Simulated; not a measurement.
# BYbRh3, r2SCAN: a self-consistent calculation at fixed positions

Program: an electronic-structure code (development build), plane waves with its own PAW datasets. The cell matches entry 1511320 of the Crystallography Open Database, at 0.990 times its volume per atom.

## Input

Lengths are in Å, energies in eV and positions fractional. Keys for the starting density, mixing and convergence are left out.

```yaml
crystal:
  lattice:
    - [4.126307, 0.0, 0.0]
    - [0.0, 4.126307, 0.0]
    - [0.0, 0.0, 4.126307]
  atoms:
    - { symbol: B, position: [0.5, 0.5, 0.5] }
    - { symbol: Yb, position: [0.0, 0.0, 0.0] }
    - { symbol: Rh, position: [0.0, 0.5, 0.5] }
    - { symbol: Rh, position: [0.5, 0.0, 0.5] }
    - { symbol: Rh, position: [0.5, 0.5, 0.0] }
kpoints:
  mp_grid: { grid: [4, 4, 4], shift: [0.5, 0.5, 0.5] }
magnetization:
  spin_polarized: false
scf:
  occupations: { method: fermi_dirac, width: 0.0178 }
  lower_state_search: standard
hamiltonian:
  pseudopotentials: { kind: paw }
  xc: r2scan
basis:
  ecutwfc: 500
```

## Result

- Free energy: -33211.4196 eV per cell, -6642.2839 eV per atom (its zero depends on the PAW datasets)
- Energy extrapolated to zero smearing: -33211.4147 eV per cell
- Valence electrons: 78
- k-points at the start of the run: 4
- Spin: not polarised

Electrons near each atom are the smooth valence density's integral over a sphere (radii in Å: B 1.15, Yb 1.40, Rh 1.40). The spheres may overlap, only waves up to 11 Å⁻¹ are summed, and the values aren't ionic charges.

| Atom | Electrons |
|---|---|
| B 1 | 3.57 |
| Yb 2 | 22.19 |
| Rh 3 | 16.57 |
| Rh 4 | 16.57 |
| Rh 5 | 16.57 |

Long-wave Fourier components of the smooth valence density, as its integral over the cell times exp(-iG·r), in electrons:

| h k l | d, Å | Re | Im |
|---|---|---|---|
| 0 0 1 | 4.126 | 4.04 | 0.00 |
| 0 1 0 | 4.126 | 4.04 | 0.00 |
| 1 0 0 | 4.126 | 4.04 | 0.00 |
| 0 1 1 | 2.918 | 6.94 | 0.00 |
| 0 1 -1 | 2.918 | 6.94 | 0.00 |
| 1 0 1 | 2.918 | 6.94 | 0.00 |
| 1 0 -1 | 2.918 | 6.94 | 0.00 |
| 1 1 0 | 2.918 | 6.94 | 0.00 |
| 1 -1 0 | 2.918 | 6.94 | 0.00 |
| 1 1 1 | 2.382 | 38.5 | 0.00 |
| 1 1 -1 | 2.382 | 38.5 | 0.00 |
| 1 -1 1 | 2.382 | 38.5 | 0.00 |
| 1 -1 -1 | 2.382 | 38.5 | 0.00 |
| 0 0 2 | 2.063 | 33.7 | 0.00 |

This state isn't known to be the ground state.
